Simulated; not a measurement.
# Mn3SnN, a composed functional: a self-consistent calculation at fixed positions

Program: an electronic-structure code (development build), plane waves with its own PAW datasets. The cell is a crystal's, with a point defect. It was generated, and needn't be a real material.

## Input

Lengths are in Å, energies in eV and positions fractional. Keys for the starting density, mixing and convergence are left out.

```yaml
crystal:
  lattice:
    - [3.982482, 0.093093, 0.072089]
    - [0.093093, 4.063999, -0.012907]
    - [0.072089, -0.012907, 3.972983]
  atoms:
    - { symbol: Mn, position: [0.96497, 0.979475, 0.950969], spin: 4.5 }
    - { symbol: Sn, position: [0.042328, 0.56114, 0.512648] }
    - { symbol: Mn, position: [0.516298, 0.975131, 0.545221], spin: -4.5 }
    - { symbol: Mn, position: [0.465192, 0.468969, 0.032711], spin: 4.5 }
    - { symbol: "N", position: [0.494878, 0.52171, 0.458989] }
kpoints:
  mp_grid: { grid: [5, 5, 5], shift: [0, 0, 0] }
magnetization:
  spin_polarized: true
scf:
  occupations: { method: gaussian, width: 0.1943 }
hamiltonian:
  pseudopotentials: { kind: paw }
  xc:
    exchange: pbe
    correlation: pbe
    exx: { coeff: 0.339, omega: 0.23 }
basis:
  ecutwfc: 420
```

## Result

- Free energy: -18102.2766 eV per cell, -3620.4553 eV per atom (its zero depends on the PAW datasets)
- Energy extrapolated to zero smearing: -18102.2619 eV per cell
- Valence electrons: 64
- k-points at the start of the run: 63
- Spin: collinear
- Total spin moment of the cell: about 4.2 μB

Electrons near each atom are the smooth valence density's integral over a sphere (radii in Å: Mn 1.40, Sn 1.40, N 1.02). The spheres may overlap, only waves up to 11 Å⁻¹ are summed, and the values aren't ionic charges. The spin moments are the program's own, from other spheres that don't overlap.

| Atom | Electrons | Spin moment, μB |
|---|---|---|
| Mn 1 | 14.45 | 4.00 |
| Sn 2 | 13.25 | -0.01 |
| Mn 3 | 14.87 | -3.33 |
| Mn 4 | 15.13 | 3.14 |
| N 5 | 5.51 | -0.04 |

Long-wave Fourier components of the smooth valence density, as its integral over the cell times exp(-iG·r), in electrons:

| h k l | d, Å | Re | Im |
|---|---|---|---|
| 0 1 0 | 4.061 | -1.35 | 5.46 |
| 1 0 0 | 3.977 | -6.24 | -1.52 |
| 0 0 1 | 3.971 | -2.24 | 4.34 |
| 1 1 0 | 2.910 | 5.68 | 11.5 |
| 1 0 1 | 2.863 | 3.68 | 4.74 |
| 0 1 -1 | 2.850 | 2.06 | -13.7 |
| 0 1 1 | 2.828 | -0.69 | 2.59 |
| 1 -1 0 | 2.778 | 5.74 | 3.30 |
| 1 0 -1 | 2.760 | 6.12 | -2.56 |
| 1 1 1 | 2.371 | 26.0 | 0.41 |
| 1 1 -1 | 2.324 | 26.5 | 5.84 |
| 1 -1 1 | 2.310 | 27.4 | -3.56 |
| 1 -1 -1 | 2.244 | 27.9 | 1.76 |
| 0 2 0 | 2.030 | 27.7 | 2.93 |

This state isn't known to be the ground state.
